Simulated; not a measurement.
# Pt3Tm, PBE +U: a self-consistent calculation at fixed positions

Program: an electronic-structure code (development build), plane waves with its own PAW datasets. The cell is a known structure type with other elements put in, then strained and with its atoms displaced. It was generated, and needn't be a real material.

## Input

Lengths are in Å, energies in eV and positions fractional. Keys for the starting density, mixing and convergence are left out.

```yaml
crystal:
  lattice:
    - [4.142608, 0.092063, -0.012874]
    - [0.092063, 4.120201, 0.047178]
    - [-0.012874, 0.047178, 4.117608]
  atoms:
    - { symbol: Pt, position: [0.021033, 0.524208, 0.504065] }
    - { symbol: Pt, position: [0.518027, 0.040624, 0.460916] }
    - { symbol: Pt, position: [0.510213, 0.461021, 0.013202] }
    - { symbol: Tm, position: [0.980004, 0.002774, 0.022284] }
kpoints:
  mp_grid: { grid: [4, 5, 5], shift: [0.5, 0.0, 0.0] }
magnetization:
  spin_polarized: true
scf:
  occupations: { method: fermi_dirac }
hamiltonian:
  pseudopotentials: { kind: paw }
  xc: pbe
  hubbard:
    projectors: all-electron-ortho-atomic
    sites: [{ species: Tm, l: f, u_eff: 2.12 }]
basis:
  ecutwfc: 420
```

## Result

- Free energy: -50482.8514 eV per cell, -12620.7129 eV per atom (its zero depends on the PAW datasets)
- Energy extrapolated to zero smearing: -50482.7842 eV per cell
- Valence electrons: 77
- k-points at the start of the run: 50
- Spin: collinear
- Total spin moment of the cell: about 1.9 μB

Electrons near each atom are the smooth valence density's integral over a sphere (radii in Å: Pt 1.40, Tm 1.40). The spheres may overlap, only waves up to 11 Å⁻¹ are summed, and the values aren't ionic charges. The spin moments are the program's own, from other spheres that don't overlap.

| Atom | Electrons | Spin moment, μB |
|---|---|---|
| Pt 1 | 16.97 | 0.03 |
| Pt 2 | 17.07 | 0.03 |
| Pt 3 | 17.07 | 0.03 |
| Tm 4 | 21.08 | 1.76 |

Eigenvalues of the Hubbard occupation matrices (spin up; spin down):

- Tm 4 4f: 1.00 1.00 1.00 1.00 1.00 1.00 1.00; 0.03 0.23 1.00 1.00 1.00 1.00 1.00

Long-wave Fourier components of the smooth valence density, as its integral over the cell times exp(-iG·r), in electrons:

| h k l | d, Å | Re | Im |
|---|---|---|---|
| 1 0 0 | 4.139 | 4.52 | 2.95 |
| 0 0 1 | 4.117 | 4.84 | -6.67 |
| 0 1 0 | 4.116 | 4.78 | -4.99 |
| 1 1 0 | 2.986 | 5.71 | 10.6 |
| 0 1 1 | 2.945 | 4.61 | -6.00 |
| 1 0 -1 | 2.929 | 3.65 | 1.27 |
| 1 0 1 | 2.909 | 4.98 | 4.38 |
| 0 1 -1 | 2.878 | 6.46 | 2.19 |
| 1 -1 0 | 2.856 | 4.28 | -2.66 |
| 1 1 1 | 2.431 | 38.8 | -3.24 |
| 1 1 -1 | 2.404 | 36.2 | -1.52 |
| 1 -1 -1 | 2.370 | 37.3 | 1.36 |
| 1 -1 1 | 2.324 | 36.0 | -0.04 |
| 2 0 0 | 2.070 | 31.3 | -1.22 |

This state isn't known to be the ground state. An open f shell has many self-consistent states, and a run often ends in a higher one.
